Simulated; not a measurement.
# Ba2Ni2F8, r2SCAN: a self-consistent calculation at fixed positions

Program: an electronic-structure code (development build), plane waves with its own PAW datasets. The cell is strained, with displaced atoms. It was generated, and needn't be a real material.

## Input

Lengths are in Å, energies in eV and positions fractional. Keys for the starting density, mixing and convergence are left out.

```yaml
crystal:
  lattice:
    - [4.229744, 0.02165, 0.003036]
    - [2.077153, -7.19424, -0.154768]
    - [-0.004239, -0.125266, -5.925429]
  atoms:
    - { symbol: Ba, position: [0.158182, 0.721209, 0.246208] }
    - { symbol: Ba, position: [0.851113, 0.300534, 0.744536] }
    - { symbol: Ni, position: [0.417484, 0.166439, 0.260447] }
    - { symbol: Ni, position: [0.580296, 0.829073, 0.777022] }
    - { symbol: F, position: [0.312302, 0.410076, 0.484844] }
    - { symbol: F, position: [0.684376, 0.622867, 0.996079] }
    - { symbol: F, position: [0.281635, 0.347261, 0.021752] }
    - { symbol: F, position: [0.670619, 0.655385, 0.519996] }
    - { symbol: F, position: [0.520074, 0.960242, 0.094098] }
    - { symbol: F, position: [0.45935, 0.043157, 0.593417] }
    - { symbol: F, position: [0.925872, 0.154515, 0.269856] }
    - { symbol: F, position: [0.08942, 0.842999, 0.767044] }
kpoints:
  mp_grid: { grid: [5, 3, 3], shift: [0.5, 0.0, 0.0] }
magnetization:
  spin_polarized: false
scf:
  occupations: { method: fermi_dirac }
  lower_state_search: "off"
hamiltonian:
  pseudopotentials: { kind: paw }
  xc: r2scan
basis:
  ecutwfc: 500
```

## Result

- Free energy: -30109.4062 eV per cell, -2509.1172 eV per atom (its zero depends on the PAW datasets)
- Energy extrapolated to zero smearing: -30109.2938 eV per cell
- Valence electrons: 112
- k-points at the start of the run: 23
- Spin: not polarised

Electrons near each atom are the smooth valence density's integral over a sphere (radii in Å: Ba 1.40, Ni 1.38, F 0.96). The spheres may overlap, only waves up to 11 Å⁻¹ are summed, and the values aren't ionic charges.

| Atom | Electrons |
|---|---|
| Ba 1 | 7.32 |
| Ba 2 | 7.30 |
| Ni 3 | 17.74 |
| Ni 4 | 17.76 |
| F 5 | 6.72 |
| F 6 | 6.74 |
| F 7 | 6.75 |
| F 8 | 6.73 |
| F 9 | 6.76 |
| F 10 | 6.74 |
| F 11 | 6.70 |
| F 12 | 6.70 |

Long-wave Fourier components of the smooth valence density, as its integral over the cell times exp(-iG·r), in electrons:

| h k l | d, Å | Re | Im |
|---|---|---|---|
| 0 1 0 | 7.200 | 14.9 | 1.60 |
| 0 0 1 | 5.921 | 1.45 | -0.78 |
| 0 1 1 | 4.673 | -24.5 | 4.00 |
| 0 1 -1 | 4.480 | 27.5 | 5.77 |
| 1 0 0 | 4.069 | -30.6 | -2.39 |
| 1 1 0 | 4.047 | -30.4 | -3.01 |
| 0 2 0 | 3.600 | -18.8 | -0.12 |
| 1 0 -1 | 3.375 | 15.7 | 2.50 |
| 1 1 1 | 3.358 | 13.4 | -3.18 |
| 1 0 1 | 3.333 | -15.6 | 2.57 |
| 1 1 -1 | 3.324 | -20.5 | -3.80 |
| 1 -1 0 | 3.190 | 4.45 | 1.77 |
| 1 2 0 | 3.157 | 5.41 | 0.35 |
| 0 2 1 | 3.136 | -34.8 | 7.71 |

This state isn't known to be the ground state.
